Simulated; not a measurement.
# F12Mn2Rb4Na2, r2SCAN: a self-consistent calculation at fixed positions

Program: an electronic-structure code (development build), plane waves with its own PAW datasets. The cell is strained, with displaced atoms. It was generated, and needn't be a real material.

## Input

Lengths are in Å, energies in eV and positions fractional. Keys for the starting density, mixing and convergence are left out.

```yaml
crystal:
  lattice:
    - [-3.13706, 9.189464, 4.548242]
    - [5.926887, -0.11371, -0.004168]
    - [2.90964, 2.907922, -4.385493]
  atoms:
    - { symbol: F, position: [0.093228, 0.200327, 0.675831] }
    - { symbol: F, position: [0.608158, 0.213185, 0.17156] }
    - { symbol: F, position: [0.368633, 0.741931, 0.854944] }
    - { symbol: F, position: [0.887108, 0.753667, 0.35065] }
    - { symbol: Mn, position: [0.990886, 0.992788, 0.022157], spin: 4.5 }
    - { symbol: Mn, position: [0.502776, 0.986309, 0.533325], spin: 4.5 }
    - { symbol: Rb, position: [0.374653, 0.230301, 0.886887] }
    - { symbol: Rb, position: [0.88165, 0.252902, 0.397075] }
    - { symbol: Rb, position: [0.122417, 0.754877, 0.601287] }
    - { symbol: Rb, position: [0.620248, 0.729739, 0.120577] }
    - { symbol: F, position: [0.109601, 0.224545, 0.108275] }
    - { symbol: F, position: [0.616242, 0.226314, 0.614293] }
    - { symbol: F, position: [0.102874, 0.752674, 0.13329] }
    - { symbol: F, position: [0.59682, 0.763188, 0.605026] }
    - { symbol: F, position: [0.385239, 0.775446, 0.424267] }
    - { symbol: F, position: [0.885189, 0.776091, 0.899145] }
    - { symbol: F, position: [0.378225, 0.187269, 0.414005] }
    - { symbol: F, position: [0.884953, 0.237184, 0.89015] }
    - { symbol: Na, position: [0.250972, 0.492969, 0.267132] }
    - { symbol: Na, position: [0.742635, 0.460416, 0.774037] }
kpoints:
  mp_grid: { grid: [2, 4, 4], shift: [0.0, 0.0, 0.0] }
magnetization:
  spin_polarized: true
scf:
  occupations: { method: cold, width: 0.0689 }
hamiltonian:
  pseudopotentials: { kind: paw }
  xc: r2scan
basis:
  ecutwfc: 500
```

## Result

- Free energy: -33639.2320 eV per cell, -1681.9616 eV per atom (its zero depends on the PAW datasets)
- Energy extrapolated to zero smearing: -33639.2320 eV per cell
- Valence electrons: 168
- k-points at the start of the run: 20
- Spin: collinear
- Total spin moment of the cell: about 8.0 μB

Electrons near each atom are the smooth valence density's integral over a sphere (radii in Å: F 0.96, Mn 1.40, Rb 1.40, Na 1.40). The spheres may overlap, only waves up to 11 Å⁻¹ are summed, and the values aren't ionic charges. The spin moments are the program's own, from other spheres that don't overlap.

| Atom | Electrons | Spin moment, μB |
|---|---|---|
| F 1 | 6.74 | 0.04 |
| F 2 | 6.74 | 0.06 |
| F 3 | 6.74 | 0.07 |
| F 4 | 6.75 | 0.06 |
| Mn 5 | 15.28 | 3.21 |
| Mn 6 | 15.56 | 3.15 |
| Rb 7 | 7.46 | 0.00 |
| Rb 8 | 7.47 | 0.00 |
| Rb 9 | 7.47 | 0.00 |
| Rb 10 | 7.46 | 0.00 |
| F 11 | 6.76 | 0.01 |
| F 12 | 6.78 | 0.03 |
| F 13 | 6.74 | 0.05 |
| F 14 | 6.78 | 0.04 |
| F 15 | 6.77 | 0.01 |
| F 16 | 6.75 | 0.00 |
| F 17 | 6.74 | 0.01 |
| F 18 | 6.75 | 0.06 |
| Na 19 | 8.27 | 0.00 |
| Na 20 | 8.36 | 0.00 |

Long-wave Fourier components of the smooth valence density, as the integral over the cell of the density times exp(-iG·r), in electrons:

| h k l | d, Å | Re | Im |
|---|---|---|---|
| 1 0 0 | 10.108 | 0.94 | 0.40 |
| 0 0 1 | 5.245 | -1.67 | 1.53 |
| 1 -1 0 | 5.147 | -3.61 | 0.01 |
| 2 0 0 | 5.054 | 23.9 | 1.63 |
| 0 1 1 | 5.010 | 0.78 | -0.45 |
| 1 0 1 | 4.929 | 20.9 | -2.50 |
| 1 -1 -1 | 4.923 | 25.9 | 3.76 |
| 0 1 0 | 4.921 | 20.8 | 0.33 |
| 1 0 -1 | 4.423 | 40.9 | 8.10 |
| 2 -1 0 | 4.313 | 41.9 | -1.47 |
| 1 1 1 | 4.152 | 42.2 | 4.44 |
| 2 -1 -1 | 4.008 | 0.72 | 1.10 |
| 1 1 0 | 3.939 | 2.75 | -2.05 |
| 2 0 1 | 3.906 | -3.92 | 1.63 |

This state isn't known to be the ground state.
